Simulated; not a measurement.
# BaDy2CoO5, PBE: a self-consistent calculation at fixed positions

Program: an electronic-structure code (development build), plane waves with its own PAW datasets. The cell is disordered. It was generated, and needn't be a real material.

## Input

Lengths are in Å, energies in eV and positions fractional. Keys for the starting density, mixing and convergence are left out.

```yaml
crystal:
  lattice:
    - [5.448224, -0.105573, -0.565162]
    - [0.159753, 4.371212, -1.087397]
    - [-1.255072, -0.284532, 6.242443]
  atoms:
    - { symbol: Ba, position: [0.411063, 0.051507, 0.577179] }
    - { symbol: Dy, position: [0.547264, 0.538998, 0.134711] }
    - { symbol: Dy, position: [0.905347, 0.946172, 0.004531] }
    - { symbol: Co, position: [0.054876, 0.362374, 0.817499] }
    - { symbol: O, position: [0.718891, 0.434536, 0.52897] }
    - { symbol: O, position: [0.180986, 0.405317, 0.242626] }
    - { symbol: O, position: [0.926515, 0.252705, 0.392435] }
    - { symbol: O, position: [0.001048, 0.638364, 0.604374] }
    - { symbol: O, position: [0.387697, 0.06581, 0.169228] }
kpoints:
  mp_grid: { grid: [4, 4, 3], shift: [0.5, 0.5, 0.5] }
magnetization:
  spin_polarized: false
scf:
  occupations: { method: fermi_dirac }
  lower_state_search: "off"
hamiltonian:
  pseudopotentials: { kind: paw }
  xc: pbe
basis:
  ecutwfc: 420
```

## Result

- Free energy: -35107.6980 eV per cell, -3900.8553 eV per atom (its zero depends on the PAW datasets)
- Energy extrapolated to zero smearing: -35106.9008 eV per cell
- Valence electrons: 97
- k-points at the start of the run: 24
- Spin: not polarised

Electrons near each atom are the smooth valence density's integral over a sphere (radii in Å: Ba 1.40, Dy 1.40, Co 1.39, O 0.95). The spheres may overlap, only waves up to 11 Å⁻¹ are summed, and the values aren't ionic charges.

| Atom | Electrons |
|---|---|
| Ba 1 | 7.43 |
| Dy 2 | 17.94 |
| Dy 3 | 17.99 |
| Co 4 | 16.50 |
| O 5 | 5.50 |
| O 6 | 5.44 |
| O 7 | 5.49 |
| O 8 | 5.46 |
| O 9 | 5.53 |

Long-wave Fourier components of the smooth valence density, as the integral over the cell of the density times exp(-iG·r), in electrons:

| h k l | d, Å | Re | Im |
|---|---|---|---|
| 0 0 1 | 5.831 | 17.5 | -5.47 |
| 1 0 0 | 5.227 | 14.0 | 4.55 |
| 1 0 -1 | 4.636 | 2.15 | -18.8 |
| 0 1 0 | 4.313 | -12.1 | -12.3 |
| 0 1 -1 | 4.072 | 1.77 | 4.35 |
| 1 1 -1 | 3.500 | 12.3 | 24.5 |
| 1 0 1 | 3.420 | 5.26 | 23.4 |
| 1 -1 0 | 3.407 | 12.1 | 8.45 |
| 1 1 0 | 3.252 | -2.38 | -6.65 |
| 0 1 1 | 3.071 | 8.68 | 5.55 |
| 1 -1 1 | 2.986 | 20.6 | -2.39 |
| 1 0 -2 | 2.945 | 0.88 | -7.11 |
| 0 0 2 | 2.916 | 3.89 | -11.8 |
| 1 -1 -1 | 2.900 | 27.4 | 25.7 |

This state isn't known to be the ground state. Spin polarisation was switched off, and a magnetic state may lie much lower.
